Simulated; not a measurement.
# Yb2Mn2Si2, r2SCAN: a self-consistent calculation at fixed positions

Program: an electronic-structure code (development build), plane waves with its own PAW datasets. The cell is a known structure type with other elements put in, then strained and with its atoms displaced. It was generated, and needn't be a real material.

## Input

Lengths are in Å, energies in eV and positions fractional. Keys for the starting density, mixing and convergence are left out.

```yaml
crystal:
  lattice:
    - [3.710135, -0.044665, 0.056758]
    - [-0.044665, 3.807945, -0.02017]
    - [0.101192, -0.03596, 6.635059]
  atoms:
    - { symbol: Yb, position: [0.248474, 0.274031, 0.653628] }
    - { symbol: Yb, position: [0.739393, 0.784477, 0.340071] }
    - { symbol: Mn, position: [0.763479, 0.273375, 0.99351] }
    - { symbol: Mn, position: [0.26265, 0.748983, 0.992812] }
    - { symbol: Si, position: [0.275836, 0.247573, 0.246465] }
    - { symbol: Si, position: [0.740713, 0.776281, 0.783229] }
kpoints:
  mp_grid: { grid: [5, 5, 3], shift: [0.0, 0.5, 0.0] }
magnetization:
  spin_polarized: false
scf:
  occupations: { method: fermi_dirac }
  lower_state_search: standard
hamiltonian:
  pseudopotentials: { kind: paw }
  xc: r2scan
basis:
  ecutwfc: 500
```

## Result

- Free energy: -36698.1054 eV per cell, -6116.3509 eV per atom (its zero depends on the PAW datasets)
- Energy extrapolated to zero smearing: -36697.9091 eV per cell
- Valence electrons: 86
- k-points at the start of the run: 38
- Spin: not polarised

Electrons near each atom are the smooth valence density's integral over a sphere (radii in Å: Yb 1.40, Mn 1.40, Si 1.40). The spheres may overlap, only waves up to 11 Å⁻¹ are summed, and the values aren't ionic charges.

| Atom | Electrons |
|---|---|
| Yb 1 | 22.32 |
| Yb 2 | 22.33 |
| Mn 3 | 14.93 |
| Mn 4 | 14.96 |
| Si 5 | 3.80 |
| Si 6 | 4.01 |

Long-wave Fourier components of the smooth valence density, as its integral over the cell times exp(-iG·r), in electrons:

| h k l | d, Å | Re | Im |
|---|---|---|---|
| 0 0 1 | 6.633 | 4.20 | 0.64 |
| 0 1 0 | 3.807 | -0.24 | -0.12 |
| 1 0 0 | 3.708 | -1.42 | -0.02 |
| 0 1 -1 | 3.316 | -27.7 | 6.28 |
| 0 0 2 | 3.316 | 5.59 | 1.98 |
| 0 1 1 | 3.287 | 23.3 | -4.09 |
| 1 0 1 | 3.279 | 26.6 | 2.15 |
| 1 0 -1 | 3.196 | -25.3 | -0.39 |
| 1 -1 0 | 2.688 | 12.0 | 6.98 |
| 1 1 0 | 2.626 | -12.4 | 1.66 |
| 1 -1 1 | 2.517 | -32.7 | -4.01 |
| 0 1 -2 | 2.513 | 24.6 | -5.64 |
| 1 0 2 | 2.510 | -26.4 | -2.05 |
| 0 1 2 | 2.488 | -28.5 | 3.94 |

This state isn't known to be the ground state.
